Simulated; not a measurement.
# NaRhRbF6, a composed functional: a self-consistent calculation at fixed positions

Program: an electronic-structure code (development build), plane waves with its own PAW datasets. The cell is a crystal's, with a point defect. It was generated, and needn't be a real material.

## Input

Lengths are in Å, energies in eV and positions fractional. Keys for the starting density, mixing and convergence are left out.

```yaml
crystal:
  lattice:
    - [-0.019615, 4.207723, 4.194103]
    - [4.165396, 0.000895, 4.173593]
    - [4.175162, 4.196979, -0.008871]
  atoms:
    - { symbol: Na, position: [0.479354, 0.508514, 0.499662] }
    - { symbol: Rh, position: [0.995052, 0.003053, 0.996786] }
    - { symbol: Rb, position: [0.76033, 0.739875, 0.735458] }
    - { symbol: F, position: [0.765624, 0.226716, 0.229525] }
    - { symbol: F, position: [0.216125, 0.772244, 0.235957] }
    - { symbol: F, position: [0.221823, 0.772041, 0.756976] }
    - { symbol: F, position: [0.752278, 0.228525, 0.769389] }
    - { symbol: F, position: [0.219351, 0.237984, 0.779786] }
    - { symbol: F, position: [0.762083, 0.777099, 0.232794] }
kpoints:
  mp_grid: { grid: [4, 4, 4], shift: [0.0, 0.5, 0.0] }
magnetization:
  spin_polarized: false
scf:
  occupations: { method: fermi_dirac }
  lower_state_search: "off"
hamiltonian:
  pseudopotentials: { kind: paw }
  xc: { exchange: r2scan, correlation: pbe }
basis:
  ecutwfc: 500
```

## Result

- Free energy: -16043.6853 eV per cell, -1782.6317 eV per atom (its zero depends on the PAW datasets)
- Energy extrapolated to zero smearing: -16043.5565 eV per cell
- Valence electrons: 77
- k-points at the start of the run: 32
- Spin: not polarised

Electrons near each atom are the smooth valence density's integral over a sphere (radii in Å: Na 1.40, Rh 1.40, Rb 1.40, F 0.96). The spheres may overlap, only waves up to 11 Å⁻¹ are summed, and the values aren't ionic charges.

| Atom | Electrons |
|---|---|
| Na 1 | 8.42 |
| Rh 2 | 16.76 |
| Rb 3 | 7.48 |
| F 4 | 6.75 |
| F 5 | 6.74 |
| F 6 | 6.73 |
| F 7 | 6.72 |
| F 8 | 6.75 |
| F 9 | 6.74 |

Long-wave Fourier components of the smooth valence density, as its integral over the cell times exp(-iG·r), in electrons:

| h k l | d, Å | Re | Im |
|---|---|---|---|
| 1 0 0 | 4.858 | 11.3 | 6.07 |
| 0 0 1 | 4.841 | 9.67 | 6.54 |
| 1 1 1 | 4.828 | 10.1 | -6.29 |
| 0 1 0 | 4.826 | 10.7 | 6.39 |
| 1 0 1 | 4.202 | 27.0 | 1.72 |
| 1 1 0 | 4.188 | 27.2 | 2.35 |
| 0 1 1 | 4.180 | 27.1 | -3.16 |
| 2 1 1 | 2.970 | 10.6 | 1.26 |
| 1 0 -1 | 2.969 | 10.7 | 0.59 |
| 1 -1 0 | 2.967 | 10.7 | 0.90 |
| 0 1 -1 | 2.962 | 10.7 | -1.38 |
| 1 1 2 | 2.960 | 10.4 | -0.98 |
| 1 2 1 | 2.948 | 10.6 | 1.62 |
| 2 0 1 | 2.537 | 2.67 | -4.40 |

This state isn't known to be the ground state.
